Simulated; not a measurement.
# Fe3O3, a composed functional: a self-consistent calculation at fixed positions

Program: an electronic-structure code (development build), plane waves with its own PAW datasets. The cell is a known structure type with other elements put in, at an estimated volume. It was generated, and needn't be a real material.

## Input

Lengths are in Å, energies in eV and positions fractional. Keys for the starting density, mixing and convergence are left out.

```yaml
crystal:
  lattice:
    - [3.857348, 0.0, 0.0]
    - [0.0, 3.857348, 0.0]
    - [0.0, 0.0, 3.857348]
  atoms:
    - { symbol: Fe, position: [0.5, 0.5, 0.0], spin: 4.0 }
    - { symbol: Fe, position: [0.0, 0.5, 0.5], spin: 4.0 }
    - { symbol: Fe, position: [0.5, 0.0, 0.5], spin: 4.0 }
    - { symbol: O, position: [0.5, 0.0, 0.0] }
    - { symbol: O, position: [0.0, 0.5, 0.0] }
    - { symbol: O, position: [0.0, 0.0, 0.5] }
kpoints:
  mp_grid: { grid: [5, 5, 5], shift: [0, 0, 0] }
magnetization:
  spin_polarized: true
scf:
  occupations: { method: fermi_dirac }
hamiltonian:
  pseudopotentials: { kind: paw }
  xc: { exchange: pbesol, correlation: pbesol, exx: { coeff: 0.447 } }
basis:
  ecutwfc: 420
```

## Result

- Free energy: -15082.9147 eV per cell, -2513.8191 eV per atom (its zero depends on the PAW datasets)
- Energy extrapolated to zero smearing: -15082.9146 eV per cell
- Valence electrons: 66
- k-points at the start of the run: 10
- Spin: collinear
- Total spin moment of the cell: about 4.0 μB

Electrons near each atom are the smooth valence density's integral over a sphere (radii in Å: Fe 1.40, O 0.95). The spheres may overlap, only waves up to 11 Å⁻¹ are summed, and the values aren't ionic charges. The spin moments are the program's own, from other spheres that don't overlap.

| Atom | Electrons | Spin moment, μB |
|---|---|---|
| Fe 1 | 16.28 | 3.46 |
| Fe 2 | 16.28 | 3.46 |
| Fe 3 | 16.26 | -3.44 |
| O 4 | 5.90 | -0.01 |
| O 5 | 5.91 | 0.29 |
| O 6 | 5.90 | -0.01 |

Long-wave Fourier components of the smooth valence density, as its integral over the cell times exp(-iG·r), in electrons:

| h k l | d, Å | Re | Im |
|---|---|---|---|
| 0 0 1 | 3.857 | -7.45 | 0.00 |
| 0 1 0 | 3.857 | -7.53 | 0.00 |
| 1 0 0 | 3.857 | -7.45 | 0.00 |
| 0 1 1 | 2.728 | -14.7 | 0.00 |
| 0 1 -1 | 2.728 | -14.7 | 0.00 |
| 1 0 1 | 2.728 | -14.7 | 0.00 |
| 1 0 -1 | 2.728 | -14.7 | 0.00 |
| 1 1 0 | 2.728 | -14.7 | 0.00 |
| 1 -1 0 | 2.728 | -14.7 | 0.00 |
| 1 1 1 | 2.227 | 17.2 | 0.00 |
| 1 1 -1 | 2.227 | 17.2 | 0.00 |
| 1 -1 1 | 2.227 | 17.2 | 0.00 |
| 1 -1 -1 | 2.227 | 17.2 | 0.00 |
| 0 0 2 | 1.929 | 33.2 | 0.00 |

This state isn't known to be the ground state.
